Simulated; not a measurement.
# RbO9AuSe2, PBE: a self-consistent calculation at fixed positions

Program: an electronic-structure code (development build), plane waves with its own PAW datasets. The cell is a crystal's, with a point defect. It was generated, and needn't be a real material.

## Input

Lengths are in Å, energies in eV and positions fractional. Keys for the starting density, mixing and convergence are left out.

```yaml
crystal:
  lattice:
    - [0.000578, 5.107063, 0.014861]
    - [5.346609, -2.552935, 0.049744]
    - [3.19435, -0.018456, -6.491838]
  atoms:
    - { symbol: Rb, position: [0.501781, 0.006193, 0.492841] }
    - { symbol: O, position: [0.671521, 0.338007, 0.072013] }
    - { symbol: O, position: [0.315866, 0.641658, 0.92872] }
    - { symbol: Au, position: [0.999169, 0.989462, 0.998001] }
    - { symbol: O, position: [0.375696, 0.247145, 0.789253] }
    - { symbol: O, position: [0.138687, 0.758315, 0.208933] }
    - { symbol: O, position: [0.630276, 0.76706, 0.201765] }
    - { symbol: O, position: [0.85207, 0.235922, 0.783744] }
    - { symbol: Se, position: [0.697574, 0.401589, 0.842482] }
    - { symbol: Se, position: [0.303681, 0.591933, 0.184619] }
    - { symbol: O, position: [0.83542, 0.687679, 0.687273] }
    - { symbol: O, position: [0.143216, 0.26862, 0.331396] }
    - { symbol: O, position: [0.832031, 0.728446, 0.38403] }
kpoints:
  mp_grid: { grid: [4, 4, 3], shift: [0.5, 0.0, 0.5] }
magnetization:
  spin_polarized: false
scf:
  occupations: { method: fermi_dirac }
  lower_state_search: "off"
hamiltonian:
  pseudopotentials: { kind: paw }
  xc: pbe
basis:
  ecutwfc: 420
```

## Result

- Free energy: -32439.8827 eV per cell, -2495.3756 eV per atom (its zero depends on the PAW datasets)
- Energy extrapolated to zero smearing: -32439.8409 eV per cell
- Valence electrons: 114
- k-points at the start of the run: 24
- Spin: not polarised

Electrons near each atom are the smooth valence density's integral over a sphere (radii in Å: Rb 1.40, O 0.95, Au 1.40, Se 1.40). The spheres may overlap, only waves up to 11 Å⁻¹ are summed, and the values aren't ionic charges.

| Atom | Electrons |
|---|---|
| Rb 1 | 7.46 |
| O 2 | 5.92 |
| O 3 | 5.62 |
| Au 4 | 18.17 |
| O 5 | 5.86 |
| O 6 | 5.91 |
| O 7 | 5.96 |
| O 8 | 5.80 |
| Se 9 | 19.70 |
| Se 10 | 18.64 |
| O 11 | 6.08 |
| O 12 | 5.80 |
| O 13 | 5.33 |

Long-wave Fourier components of the smooth valence density, as its integral over the cell times exp(-iG·r), in electrons:

| h k l | d, Å | Re | Im |
|---|---|---|---|
| 0 0 1 | 6.526 | 29.7 | -4.42 |
| 0 1 1 | 5.062 | 18.9 | -3.43 |
| 0 1 0 | 4.823 | -8.19 | 4.53 |
| 1 0 0 | 4.519 | 3.57 | 5.18 |
| 1 -1 0 | 4.508 | 7.27 | -4.34 |
| 1 -1 -1 | 4.130 | -16.0 | 2.36 |
| 1 0 1 | 4.114 | -14.7 | -2.84 |
| 0 1 2 | 3.491 | 41.2 | -1.73 |
| 1 0 -1 | 3.413 | 25.9 | 0.11 |
| 1 -1 1 | 3.395 | 25.6 | -2.41 |
| 0 1 -1 | 3.263 | -24.3 | -2.35 |
| 0 0 2 | 3.263 | -10.4 | 7.08 |
| 1 -1 -2 | 2.949 | -3.34 | -6.42 |
| 1 0 2 | 2.934 | -1.82 | 4.59 |

This state isn't known to be the ground state.
